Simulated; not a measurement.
# Si2Lu2Al, a composed functional: a self-consistent calculation at fixed positions

Program: an electronic-structure code (development build), plane waves with its own PAW datasets. The cell is a crystal's, with a point defect. It was generated, and needn't be a real material.

## Input

Lengths are in Å, energies in eV and positions fractional. Keys for the starting density, mixing and convergence are left out.

```yaml
crystal:
  lattice:
    - [-0.00606, -0.008208, 4.04687]
    - [4.349477, -2.925771, 2.022869]
    - [4.324325, 2.879377, -2.035616]
  atoms:
    - { symbol: Si, position: [0.471854, 0.712104, 0.686897] }
    - { symbol: Lu, position: [0.680558, 0.190707, 0.320006] }
    - { symbol: Si, position: [0.685876, 0.714841, 0.224513] }
    - { symbol: Lu, position: [0.22393, 0.318245, 0.709079] }
    - { symbol: Al, position: [0.043442, 0.946091, 0.010496] }
kpoints:
  mp_grid: { grid: [3, 2, 2], shift: [0, 0, 0] }
magnetization:
  spin_polarized: false
scf:
  occupations: { method: fermi_dirac }
hamiltonian:
  pseudopotentials: { kind: paw }
  xc:
    exchange: pbe
    correlation: pbe
    exx: [{ coeff: 0.244, omega: 1.084 }, { coeff: 0.096 }]
basis:
  ecutwfc: 420
```

## Result

The hybrid ran on the mesh above. Its free energy and density were then corrected to a 5×4×4 mesh, by adding the change that a PBE run showed between the two meshes.

- Free energy: -31271.4709 eV per cell, -6254.2942 eV per atom (its zero depends on the PAW datasets)
- Valence electrons: 61
- k-points at the start of the run: 8
- Spin: not polarised

Electrons near each atom are the smooth valence density's integral over a sphere (radii in Å: Si 1.40, Lu 1.40, Al 1.40). The spheres may overlap, only waves up to 11 Å⁻¹ are summed, and the values aren't ionic charges.

| Atom | Electrons |
|---|---|
| Si 1 | 3.11 |
| Lu 2 | 22.97 |
| Si 3 | 3.58 |
| Lu 4 | 23.15 |
| Al 5 | 2.39 |

Long-wave Fourier components of the smooth valence density, as its integral over the cell times exp(-iG·r), in electrons:

| h k l | d, Å | Re | Im |
|---|---|---|---|
| 0 1 0 | 4.843 | -0.67 | -33.5 |
| 0 0 1 | 4.796 | -13.3 | 1.11 |
| 0 1 1 | 4.337 | 1.48 | -2.23 |
| 1 0 -1 | 3.671 | -31.6 | -11.8 |
| 1 1 0 | 3.663 | -4.94 | 16.2 |
| 1 1 -1 | 3.325 | -8.05 | 20.2 |
| 1 0 0 | 3.312 | -5.81 | -0.55 |
| 0 1 -1 | 2.898 | -1.09 | 22.8 |
| 1 2 0 | 2.643 | 26.0 | 6.25 |
| 1 -1 -1 | 2.643 | 13.5 | -28.5 |
| 1 0 -2 | 2.634 | 21.7 | 9.70 |
| 1 1 1 | 2.621 | 5.66 | -29.4 |
| 0 2 1 | 2.598 | -13.3 | 2.20 |
| 0 1 2 | 2.576 | 7.33 | 28.2 |

This state isn't known to be the ground state.
